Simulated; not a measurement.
# Pd4Sm2Au2, a composed functional: a self-consistent calculation at fixed positions

Program: an electronic-structure code (development build), plane waves with its own PAW datasets. The cell is a known structure type with other elements put in, then strained and with its atoms displaced. It was generated, and needn't be a real material.

## Input

Lengths are in Å, energies in eV and positions fractional. Keys for the starting density, mixing and convergence are left out.

```yaml
crystal:
  lattice:
    - [4.243458, -0.048641, -0.117176]
    - [-0.048641, 4.028696, 0.113095]
    - [-0.248339, 0.239691, 8.541152]
  atoms:
    - { symbol: Pd, position: [0.196188, 0.227785, 0.803607] }
    - { symbol: Pd, position: [0.744951, 0.73966, 0.214383] }
    - { symbol: Sm, position: [0.726211, 0.749158, 0.740247] }
    - { symbol: Sm, position: [0.248783, 0.226301, 0.210023] }
    - { symbol: Pd, position: [0.74902, 0.170039, 0.46497] }
    - { symbol: Pd, position: [0.231532, 0.730346, 0.534069] }
    - { symbol: Au, position: [0.719983, 0.252672, 0.976465] }
    - { symbol: Au, position: [0.261134, 0.798577, 0.985161] }
kpoints:
  mp_grid: { grid: [4, 5, 2], shift: [0.0, 0.0, 0.0] }
magnetization:
  spin_polarized: false
scf:
  occupations: { method: fermi_dirac }
  lower_state_search: "off"
hamiltonian:
  pseudopotentials: { kind: paw }
  xc: { exchange: { rpbe: 0.2, rpw86: 0.8 }, correlation: pbesol }
basis:
  ecutwfc: 420
```

## Result

- Free energy: -71147.4888 eV per cell, -8893.4361 eV per atom (its zero depends on the PAW datasets)
- Energy extrapolated to zero smearing: -71146.9278 eV per cell
- Valence electrons: 142
- k-points at the start of the run: 22
- Spin: not polarised

Electrons near each atom are the smooth valence density's integral over a sphere (radii in Å: Pd 1.40, Sm 1.40, Au 1.40). The spheres may overlap, only waves up to 11 Å⁻¹ are summed, and the values aren't ionic charges.

| Atom | Electrons |
|---|---|
| Pd 1 | 17.77 |
| Pd 2 | 17.37 |
| Sm 3 | 13.97 |
| Sm 4 | 13.93 |
| Pd 5 | 17.23 |
| Pd 6 | 17.24 |
| Au 7 | 18.22 |
| Au 8 | 18.36 |

Long-wave Fourier components of the smooth valence density, as its integral over the cell times exp(-iG·r), in electrons:

| h k l | d, Å | Re | Im |
|---|---|---|---|
| 0 0 1 | 8.521 | 14.2 | 4.08 |
| 0 0 2 | 4.261 | 9.36 | 3.05 |
| 1 0 0 | 4.237 | 0.49 | 0.58 |
| 0 1 0 | 4.023 | 11.7 | 1.19 |
| 1 0 -1 | 3.881 | -13.5 | -7.87 |
| 0 1 1 | 3.718 | 0.69 | -7.04 |
| 1 0 1 | 3.713 | 6.46 | -1.85 |
| 0 1 -1 | 3.563 | -0.92 | -6.17 |
| 1 0 -2 | 3.092 | -0.90 | -4.73 |
| 0 1 2 | 3.009 | 25.1 | 2.78 |
| 1 -1 0 | 2.949 | -4.38 | 2.45 |
| 1 0 2 | 2.924 | -5.41 | -1.93 |
| 1 1 0 | 2.887 | 4.66 | -2.94 |
| 1 -1 -1 | 2.858 | 9.59 | -6.71 |

This state isn't known to be the ground state.
